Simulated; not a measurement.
# In12Co4, PBE: a self-consistent calculation at fixed positions

Program: an electronic-structure code (development build), plane waves with its own PAW datasets. The cell is strained, with displaced atoms. It was generated, and needn't be a real material.

## Input

Lengths are in Å, energies in eV and positions fractional. Keys for the starting density, mixing and convergence are left out.

```yaml
crystal:
  lattice:
    - [6.973991, 0.05721, -0.146409]
    - [0.05721, 6.709326, 0.015945]
    - [-0.15209, 0.016563, 7.228899]
  atoms:
    - { symbol: In, position: [0.155218, 0.33828, 0.012373] }
    - { symbol: In, position: [0.323469, 0.84434, 0.019122] }
    - { symbol: In, position: [0.855446, 0.660347, 0.007427] }
    - { symbol: In, position: [0.627875, 0.118894, 0.988246] }
    - { symbol: In, position: [0.330064, 0.848818, 0.489435] }
    - { symbol: In, position: [0.18057, 0.362899, 0.507588] }
    - { symbol: In, position: [0.649814, 0.187488, 0.5114] }
    - { symbol: In, position: [0.854116, 0.645951, 0.500541] }
    - { symbol: In, position: [0.974449, 0.001168, 0.245183] }
    - { symbol: In, position: [0.987404, 0.996769, 0.770581] }
    - { symbol: In, position: [0.473316, 0.494513, 0.747626] }
    - { symbol: In, position: [0.503182, 0.511559, 0.242532] }
    - { symbol: Co, position: [0.362431, 0.13024, 0.261767] }
    - { symbol: Co, position: [0.15671, 0.616278, 0.754593] }
    - { symbol: Co, position: [0.65803, 0.806553, 0.227779] }
    - { symbol: Co, position: [0.818073, 0.377281, 0.745648] }
kpoints:
  mp_grid: { grid: [3, 3, 3], shift: [0.0, 0.0, 0.0] }
magnetization:
  spin_polarized: false
scf:
  occupations: { method: fermi_dirac }
  lower_state_search: "off"
hamiltonian:
  pseudopotentials: { kind: paw }
  xc: pbe
basis:
  ecutwfc: 420
```

## Result

- Free energy: -87676.8852 eV per cell, -5479.8053 eV per atom (its zero depends on the PAW datasets)
- Energy extrapolated to zero smearing: -87676.7645 eV per cell
- Valence electrons: 224
- k-points at the start of the run: 14
- Spin: not polarised

Electrons near each atom are the smooth valence density's integral over a sphere (radii in Å: In 1.40, Co 1.39). The spheres may overlap, only waves up to 11 Å⁻¹ are summed, and the values aren't ionic charges.

| Atom | Electrons |
|---|---|
| In 1 | 11.51 |
| In 2 | 11.56 |
| In 3 | 11.58 |
| In 4 | 11.47 |
| In 5 | 11.47 |
| In 6 | 11.55 |
| In 7 | 11.55 |
| In 8 | 11.55 |
| In 9 | 11.50 |
| In 10 | 11.46 |
| In 11 | 11.68 |
| In 12 | 11.65 |
| Co 13 | 16.70 |
| Co 14 | 16.84 |
| Co 15 | 16.98 |
| Co 16 | 16.74 |

Long-wave Fourier components of the smooth valence density, as its integral over the cell times exp(-iG·r), in electrons:

| h k l | d, Å | Re | Im |
|---|---|---|---|
| 0 0 1 | 7.224 | 3.21 | -1.21 |
| 1 0 0 | 6.969 | -3.72 | -0.99 |
| 0 1 0 | 6.709 | -7.59 | 4.23 |
| 1 0 -1 | 5.124 | 1.78 | -30.7 |
| 0 1 1 | 4.929 | 13.8 | -32.0 |
| 1 0 1 | 4.913 | 1.71 | 33.9 |
| 0 1 -1 | 4.903 | -0.51 | 43.3 |
| 1 1 0 | 4.874 | -7.90 | 4.55 |
| 1 -1 0 | 4.793 | -3.24 | -5.58 |
| 1 1 -1 | 4.090 | 5.71 | -35.1 |
| 1 -1 -1 | 4.055 | 4.50 | 43.2 |
| 1 1 1 | 3.993 | -13.5 | 35.3 |
| 1 -1 1 | 3.935 | 2.13 | -31.1 |
| 0 0 2 | 3.612 | -19.9 | -5.07 |

This state isn't known to be the ground state.
